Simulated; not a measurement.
# Te4Be3Na4, PBE: a self-consistent calculation at fixed positions

Program: an electronic-structure code (development build), plane waves with its own PAW datasets. The cell is a crystal's, with a point defect. It was generated, and needn't be a real material.

## Input

Lengths are in Å, energies in eV and positions fractional. Keys for the starting density, mixing and convergence are left out.

```yaml
crystal:
  lattice:
    - [6.448754, 3.714275, 0.006343]
    - [-2.169268, 3.748367, -0.012194]
    - [4.329856, -0.036678, 9.719151]
  atoms:
    - { symbol: Te, position: [0.045555, 0.624571, 0.247707] }
    - { symbol: Te, position: [0.533394, 0.13874, 0.248848] }
    - { symbol: Te, position: [0.462484, 0.873631, 0.745183] }
    - { symbol: Te, position: [0.959491, 0.365287, 0.743015] }
    - { symbol: Be, position: [0.794683, 0.883185, 0.756363] }
    - { symbol: Be, position: [0.204331, 0.135343, 0.250979] }
    - { symbol: Be, position: [0.692122, 0.639015, 0.247881] }
    - { symbol: Na, position: [0.004824, 0.992272, 0.997878] }
    - { symbol: Na, position: [0.497899, 0.483839, 0.998087] }
    - { symbol: Na, position: [0.24177, 0.743584, 0.49926] }
    - { symbol: Na, position: [0.762546, 0.222282, 0.48887] }
kpoints:
  mp_grid: { grid: [3, 4, 2], shift: [0.0, 0.5, 0.0] }
magnetization:
  spin_polarized: false
scf:
  occupations: { method: fermi_dirac }
  lower_state_search: "off"
hamiltonian:
  pseudopotentials: { kind: paw }
  xc: pbe
basis:
  ecutwfc: 420
```

## Result

- Free energy: -34146.2810 eV per cell, -3104.2074 eV per atom (its zero depends on the PAW datasets)
- Energy extrapolated to zero smearing: -34146.1981 eV per cell
- Valence electrons: 106
- k-points at the start of the run: 12
- Spin: not polarised

Electrons near each atom are the smooth valence density's integral over a sphere (radii in Å: Te 1.40, Be 1.31, Na 1.40). The spheres may overlap, only waves up to 11 Å⁻¹ are summed, and the values aren't ionic charges.

| Atom | Electrons |
|---|---|
| Te 1 | 14.15 |
| Te 2 | 14.18 |
| Te 3 | 14.09 |
| Te 4 | 14.16 |
| Be 5 | 1.62 |
| Be 6 | 1.70 |
| Be 7 | 1.61 |
| Na 8 | 8.16 |
| Na 9 | 8.17 |
| Na 10 | 8.17 |
| Na 11 | 8.17 |

Long-wave Fourier components of the smooth valence density, as its integral over the cell times exp(-iG·r), in electrons:

| h k l | d, Å | Re | Im |
|---|---|---|---|
| 0 0 1 | 9.710 | -0.70 | -1.95 |
| 1 0 1 | 6.953 | -3.42 | 0.18 |
| 1 0 0 | 6.945 | 0.86 | 0.23 |
| 1 0 2 | 4.888 | 0.28 | -1.10 |
| 1 0 -1 | 4.880 | 0.72 | -0.69 |
| 0 0 2 | 4.855 | -23.9 | -0.83 |
| 0 1 -1 | 4.232 | 0.40 | -2.10 |
| 0 1 0 | 4.222 | 1.35 | -0.85 |
| 1 -1 1 | 3.746 | 3.59 | -3.91 |
| 1 1 0 | 3.740 | 5.83 | 1.58 |
| 2 0 1 | 3.721 | 5.57 | 0.57 |
| 0 1 -2 | 3.609 | -0.02 | -0.17 |
| 0 1 1 | 3.590 | -2.00 | 1.25 |
| 1 -1 2 | 3.502 | 34.1 | 1.80 |

This state isn't known to be the ground state.
